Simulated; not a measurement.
# ScMg2N3B, a composed functional: a self-consistent calculation at fixed positions

Program: an electronic-structure code (development build), plane waves with its own PAW datasets. The cell is a crystal's, with a point defect. It was generated, and needn't be a real material.

## Input

Lengths are in Å, energies in eV and positions fractional. Keys for the starting density, mixing and convergence are left out.

```yaml
crystal:
  lattice:
    - [3.089804, 0.010767, -0.008186]
    - [0.010907, 3.136079, 0.008018]
    - [-0.020378, 0.019705, 7.669858]
  atoms:
    - { symbol: Sc, position: [0.954027, 0.00296, 0.993221] }
    - { symbol: Mg, position: [0.484401, 0.498061, 0.274085] }
    - { symbol: Mg, position: [0.473821, 0.539524, 0.725304] }
    - { symbol: "N", position: [0.515638, 0.499758, 0.005187] }
    - { symbol: "N", position: [0.000899, 0.037715, 0.331271] }
    - { symbol: "N", position: [0.02653, 0.977193, 0.67963] }
    - { symbol: B, position: [0.006366, 0.004721, 0.499018] }
kpoints:
  mp_grid: { grid: [6, 6, 3], shift: [0.5, 0.5, 0.0] }
magnetization:
  spin_polarized: false
scf:
  occupations: { method: gaussian, width: 0.0713 }
  lower_state_search: "off"
hamiltonian:
  pseudopotentials: { kind: paw }
  xc: { exchange: { b88: 0.28, rpbe: 0.72 }, correlation: lda }
total_charge: 1
basis:
  ecutwfc: 420
```

## Result

- Free energy: -7394.6813 eV per cell, -1056.3830 eV per atom (its zero depends on the PAW datasets)
- Energy extrapolated to zero smearing: -7394.6813 eV per cell
- Valence electrons: 48
- k-points at the start of the run: 54
- Spin: not polarised

Electrons near each atom are the smooth valence density's integral over a sphere (radii in Å: Sc 1.40, Mg 1.40, N 1.02, B 1.15). The spheres may overlap, only waves up to 11 Å⁻¹ are summed, and the values aren't ionic charges.

| Atom | Electrons |
|---|---|
| Sc 1 | 9.85 |
| Mg 2 | 9.30 |
| Mg 3 | 9.40 |
| N 4 | 5.01 |
| N 5 | 5.26 |
| N 6 | 5.18 |
| B 7 | 4.43 |

Long-wave Fourier components of the smooth valence density, as its integral over the cell times exp(-iG·r), in electrons:

| h k l | d, Å | Re | Im |
|---|---|---|---|
| 0 0 1 | 7.670 | 4.90 | 0.40 |
| 0 0 2 | 3.835 | -6.34 | 0.66 |
| 0 1 0 | 3.136 | -2.80 | 1.19 |
| 1 0 0 | 3.090 | -3.10 | -0.37 |
| 0 1 1 | 2.908 | -2.68 | 0.60 |
| 0 1 -1 | 2.897 | 3.31 | -0.89 |
| 1 0 -1 | 2.871 | -0.83 | 2.20 |
| 1 0 1 | 2.861 | 0.99 | 3.15 |
| 0 0 3 | 2.557 | 19.8 | -0.27 |
| 0 1 2 | 2.434 | 13.5 | -0.64 |
| 0 1 -2 | 2.421 | 10.6 | -2.32 |
| 1 0 -2 | 2.412 | 12.5 | 2.72 |
| 1 0 2 | 2.400 | 11.3 | 4.57 |
| 1 1 0 | 2.209 | 24.8 | 0.40 |

This state isn't known to be the ground state.
